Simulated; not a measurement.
# Ag2InLi, PBE: a self-consistent calculation at fixed positions

Program: an electronic-structure code (development build), plane waves with its own PAW datasets. The cell is strained, with displaced atoms. It was generated, and needn't be a real material.

## Input

Lengths are in Å, energies in eV and positions fractional. Keys for the starting density, mixing and convergence are left out.

```yaml
crystal:
  lattice:
    - [0.031775, 3.216248, 3.361192]
    - [3.461109, -0.17276, 3.565728]
    - [3.19551, 3.155185, 0.092839]
  atoms:
    - { symbol: Ag, position: [0.240766, 0.251454, 0.242066] }
    - { symbol: Ag, position: [0.729704, 0.746962, 0.77899] }
    - { symbol: In, position: [0.986238, 0.001694, 0.00398] }
    - { symbol: Li, position: [0.513485, 0.513649, 0.480906] }
kpoints:
  mp_grid: { grid: [5, 5, 5], shift: [0.0, 0.5, 0.5] }
magnetization:
  spin_polarized: false
scf:
  occupations: { method: gaussian, width: 0.2524 }
  lower_state_search: "off"
hamiltonian:
  pseudopotentials: { kind: paw }
  xc: pbe
basis:
  ecutwfc: 420
```

## Result

- Free energy: -20984.3910 eV per cell, -5246.0977 eV per atom (its zero depends on the PAW datasets)
- Energy extrapolated to zero smearing: -20984.3723 eV per cell
- Valence electrons: 54
- k-points at the start of the run: 63
- Spin: not polarised

Electrons near each atom are the smooth valence density's integral over a sphere (radii in Å: Ag 1.40, In 1.40, Li 1.40). The spheres may overlap, only waves up to 11 Å⁻¹ are summed, and the values aren't ionic charges.

| Atom | Electrons |
|---|---|
| Ag 1 | 18.05 |
| Ag 2 | 18.05 |
| In 3 | 11.51 |
| Li 4 | 2.72 |

Long-wave Fourier components of the smooth valence density, as the integral over the cell of the density times exp(-iG·r), in electrons:

| h k l | d, Å | Re | Im |
|---|---|---|---|
| 0 1 0 | 4.094 | 6.83 | 0.09 |
| 1 1 1 | 3.817 | 4.96 | 0.51 |
| 1 0 0 | 3.781 | 5.85 | 0.87 |
| 0 0 1 | 3.682 | 10.1 | -0.69 |
| 1 1 0 | 3.406 | -17.0 | -2.40 |
| 0 1 1 | 3.297 | -16.6 | 1.42 |
| 1 0 1 | 3.265 | -16.6 | -0.14 |
| 1 2 1 | 2.478 | 29.2 | 0.81 |
| 1 -1 0 | 2.404 | 28.3 | 2.40 |
| 0 1 -1 | 2.392 | 28.0 | 1.21 |
| 2 1 1 | 2.324 | 27.1 | 3.05 |
| 1 0 -1 | 2.273 | 26.2 | 3.36 |
| 1 1 2 | 2.244 | 26.0 | -0.40 |
| 1 2 0 | 2.123 | 4.78 | 0.85 |

This state isn't known to be the ground state.
